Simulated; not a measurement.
# Tb4Se3N2, PBE: a self-consistent calculation at fixed positions

Program: an electronic-structure code (development build), plane waves with its own PAW datasets. The cell is strained, with displaced atoms. It was generated, and needn't be a real material.

## Input

Lengths are in Å, energies in eV and positions fractional. Keys for the starting density, mixing and convergence are left out.

```yaml
crystal:
  lattice:
    - [0.011128, 3.855159, -0.01815]
    - [6.576496, -1.908762, 0.043241]
    - [-0.002237, 1.963944, -7.816752]
  atoms:
    - { symbol: Tb, position: [0.099786, 0.877749, 0.629535] }
    - { symbol: Tb, position: [0.924069, 0.116912, 0.357883] }
    - { symbol: Se, position: [0.996605, 0.012422, 0.004621] }
    - { symbol: "N", position: [0.304361, 0.941219, 0.358187] }
    - { symbol: "N", position: [0.701596, 0.028544, 0.644234] }
    - { symbol: Se, position: [0.451233, 0.555032, 0.752353] }
    - { symbol: Se, position: [0.609056, 0.461954, 0.194803] }
    - { symbol: Tb, position: [0.277663, 0.734191, 0.137729] }
    - { symbol: Tb, position: [0.687915, 0.253416, 0.85083] }
kpoints:
  mp_grid: { grid: [5, 3, 3], shift: [0.0, 0.0, 0.5] }
magnetization:
  spin_polarized: false
scf:
  occupations: { method: fermi_dirac }
  lower_state_search: "off"
hamiltonian:
  pseudopotentials: { kind: paw }
  xc: pbe
basis:
  ecutwfc: 420
```

## Result

- Free energy: -56943.6411 eV per cell, -6327.0712 eV per atom (its zero depends on the PAW datasets)
- Energy extrapolated to zero smearing: -56942.1892 eV per cell
- Valence electrons: 134
- k-points at the start of the run: 23
- Spin: not polarised

Electrons near each atom are the smooth valence density's integral over a sphere (radii in Å: Tb 1.40, Se 1.40, N 1.02). The spheres may overlap, only waves up to 11 Å⁻¹ are summed, and the values aren't ionic charges.

| Atom | Electrons |
|---|---|
| Tb 1 | 17.24 |
| Tb 2 | 17.06 |
| Se 3 | 15.24 |
| N 4 | 4.93 |
| N 5 | 4.94 |
| Se 6 | 15.07 |
| Se 7 | 15.16 |
| Tb 8 | 17.04 |
| Tb 9 | 17.02 |

Long-wave Fourier components of the smooth valence density, as its integral over the cell times exp(-iG·r), in electrons:

| h k l | d, Å | Re | Im |
|---|---|---|---|
| 0 0 1 | 7.807 | 13.1 | 0.39 |
| 0 1 0 | 6.582 | 18.1 | 1.60 |
| 0 1 -1 | 5.048 | -14.8 | -2.23 |
| 0 1 1 | 5.017 | -10.0 | -3.25 |
| 0 0 2 | 3.904 | -21.7 | -9.19 |
| 1 0 1 | 3.611 | -13.1 | -3.50 |
| 1 -1 1 | 3.603 | 1.95 | -0.93 |
| 1 0 0 | 3.599 | 3.57 | 1.88 |
| 1 -1 0 | 3.586 | 6.91 | -3.00 |
| 0 1 -2 | 3.367 | -9.87 | -7.00 |
| 0 1 2 | 3.348 | 64.9 | 7.39 |
| 0 2 0 | 3.291 | 14.3 | -4.55 |
| 0 2 -1 | 3.039 | 0.36 | -0.97 |
| 1 0 2 | 3.029 | 4.63 | -1.30 |

This state isn't known to be the ground state.
